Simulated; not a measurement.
# EuGe2Si2, PBE with spin-orbit coupling: a self-consistent calculation at fixed positions

Program: an electronic-structure code (development build), plane waves with its own PAW datasets. The cell is a known structure type with other elements put in, then strained and with its atoms displaced. It was generated, and needn't be a real material.

## Input

Lengths are in Å, energies in eV and positions fractional. Keys for the starting density, mixing and convergence are left out.

```yaml
crystal:
  lattice:
    - [2.076011, 3.627889, 0.069482]
    - [-2.105123, 3.644697, 0.07034]
    - [-0.00149, 0.140227, 7.317437]
  atoms:
    - { symbol: Eu, position: [0.968476, 0.070048, 0.991456], spin: 7, spin_axis: [0.4966, 0.86782, 0.01662] }
    - { symbol: Ge, position: [0.312166, 0.336494, 0.266697] }
    - { symbol: Ge, position: [0.714962, 0.626561, 0.720079] }
    - { symbol: Si, position: [0.304759, 0.339539, 0.643719] }
    - { symbol: Si, position: [0.665354, 0.670334, 0.368907] }
kpoints:
  mp_grid: { grid: [5, 5, 3], shift: [0.5, 0.0, 0.0] }
magnetization:
  noncollinear: true
  spin_orbit: true
scf:
  occupations: { method: cold, width: 0.013 }
hamiltonian:
  pseudopotentials: { kind: paw_fr }
  xc: pbe
basis:
  ecutwfc: 420
```

## Result

- Free energy: -18637.3571 eV per cell, -3727.4714 eV per atom (its zero depends on the PAW datasets)
- Energy extrapolated to zero smearing: -18637.3571 eV per cell
- Valence electrons: 53
- k-points at the start of the run: 75
- Spin: spinor wavefunctions
- Total spin moment of the cell: about (5.7, -3.4, 2.7) μB

Electrons near each atom are the smooth valence density's integral over a sphere (radii in Å: Eu 1.40, Ge 1.40, Si 1.40). The spheres may overlap, only waves up to 11 Å⁻¹ are summed, and the values aren't ionic charges. The spin moments are the program's own, under a smooth weight round each atom that overlaps its neighbours', so an atom can show some of a neighbour's spin and they needn't add up to the total.

| Atom | Electrons | Spin moment (x, y, z), μB |
|---|---|---|
| Eu 1 | 14.82 | 5.08, -2.99, 2.40 |
| Ge 2 | 13.06 | 0.01, 0.00, 0.00 |
| Ge 3 | 13.25 | 0.01, 0.00, 0.00 |
| Si 4 | 3.33 | 0.02, -0.01, 0.01 |
| Si 5 | 3.23 | 0.01, -0.01, 0.00 |

Long-wave Fourier components of the smooth valence density, as its integral over the cell times exp(-iG·r), in electrons:

| h k l | d, Å | Re | Im |
|---|---|---|---|
| 0 0 1 | 7.313 | 7.08 | 0.84 |
| 0 0 2 | 3.657 | -9.72 | -0.46 |
| 0 1 0 | 3.637 | -4.54 | -6.31 |
| 1 1 0 | 3.634 | -3.11 | -3.20 |
| 1 0 0 | 3.612 | 3.24 | 2.63 |
| 1 1 1 | 3.305 | 27.9 | -0.68 |
| 0 1 1 | 3.282 | -1.68 | -6.38 |
| 1 0 1 | 3.263 | -5.71 | 3.55 |
| 0 1 -1 | 3.232 | 25.8 | -3.60 |
| 1 0 -1 | 3.214 | 28.8 | -1.19 |
| 1 1 -1 | 3.206 | -2.45 | -2.58 |
| 1 1 2 | 2.629 | 15.2 | -0.48 |
| 0 1 2 | 2.604 | 21.2 | 0.21 |
| 1 0 2 | 2.594 | 16.9 | 2.47 |

This state isn't known to be the ground state.
